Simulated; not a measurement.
# Ga2H2Sr, PBEsol: a self-consistent calculation at fixed positions

Program: an electronic-structure code (development build), plane waves with its own PAW datasets. The cell matches entry 4123997 of the Crystallography Open Database, at 1.029 times its volume per atom.

## Input

Lengths are in Å, energies in eV and positions fractional. Keys for the starting density, mixing and convergence are left out.

```yaml
crystal:
  lattice:
    - [2.217586, 3.840969, 0.0]
    - [-2.217586, 3.840969, 0.0]
    - [0.0, 0.0, 4.743894]
  atoms:
    - { symbol: Ga, position: [0.3333, 0.3334, 0.4656] }
    - { symbol: Ga, position: [0.6667, 0.6666, 0.5344] }
    - { symbol: H, position: [0.3333, 0.3334, 0.1067] }
    - { symbol: H, position: [0.6667, 0.6666, 0.8933] }
    - { symbol: Sr, position: [0.0, 0.0, 0.0] }
kpoints:
  mp_grid: { grid: [5, 5, 4], shift: [0.0, 0.0, 0.5] }
magnetization:
  spin_polarized: false
scf:
  occupations: { method: fermi_dirac }
  lower_state_search: "off"
hamiltonian:
  pseudopotentials: { kind: paw }
  xc: pbesol
basis:
  ecutwfc: 420
```

## Result

- Free energy: -11012.1090 eV per cell, -2202.4218 eV per atom (its zero depends on the PAW datasets)
- Energy extrapolated to zero smearing: -11012.1015 eV per cell
- Valence electrons: 38
- k-points at the start of the run: 30
- Spin: not polarised

Electrons near each atom are the smooth valence density's integral over a sphere (radii in Å: Ga 1.40, H 0.66, Sr 1.40). The spheres may overlap, only waves up to 11 Å⁻¹ are summed, and the values aren't ionic charges.

| Atom | Electrons |
|---|---|
| Ga 1 | 12.22 |
| Ga 2 | 12.22 |
| H 3 | 0.65 |
| H 4 | 0.65 |
| Sr 5 | 8.01 |

Long-wave Fourier components of the smooth valence density, as its integral over the cell times exp(-iG·r), in electrons:

| h k l | d, Å | Re | Im |
|---|---|---|---|
| 0 0 1 | 4.744 | -13.3 | 0.00 |
| 0 1 0 | 3.841 | -5.16 | 0.00 |
| 1 0 0 | 3.841 | -5.15 | 0.00 |
| 1 1 0 | 3.841 | -5.15 | 0.00 |
| 0 1 1 | 2.985 | 8.76 | 0.00 |
| 0 1 -1 | 2.985 | 17.0 | 0.00 |
| 1 0 1 | 2.985 | 8.75 | 0.00 |
| 1 0 -1 | 2.985 | 17.0 | 0.00 |
| 1 1 1 | 2.985 | 17.0 | 0.00 |
| 1 1 -1 | 2.985 | 8.75 | 0.00 |
| 0 0 2 | 2.372 | 17.9 | 0.00 |
| 1 2 0 | 2.218 | 18.8 | 0.00 |
| 1 -1 0 | 2.218 | 18.8 | 0.00 |
| 2 1 0 | 2.218 | 18.8 | 0.00 |

This state isn't known to be the ground state.
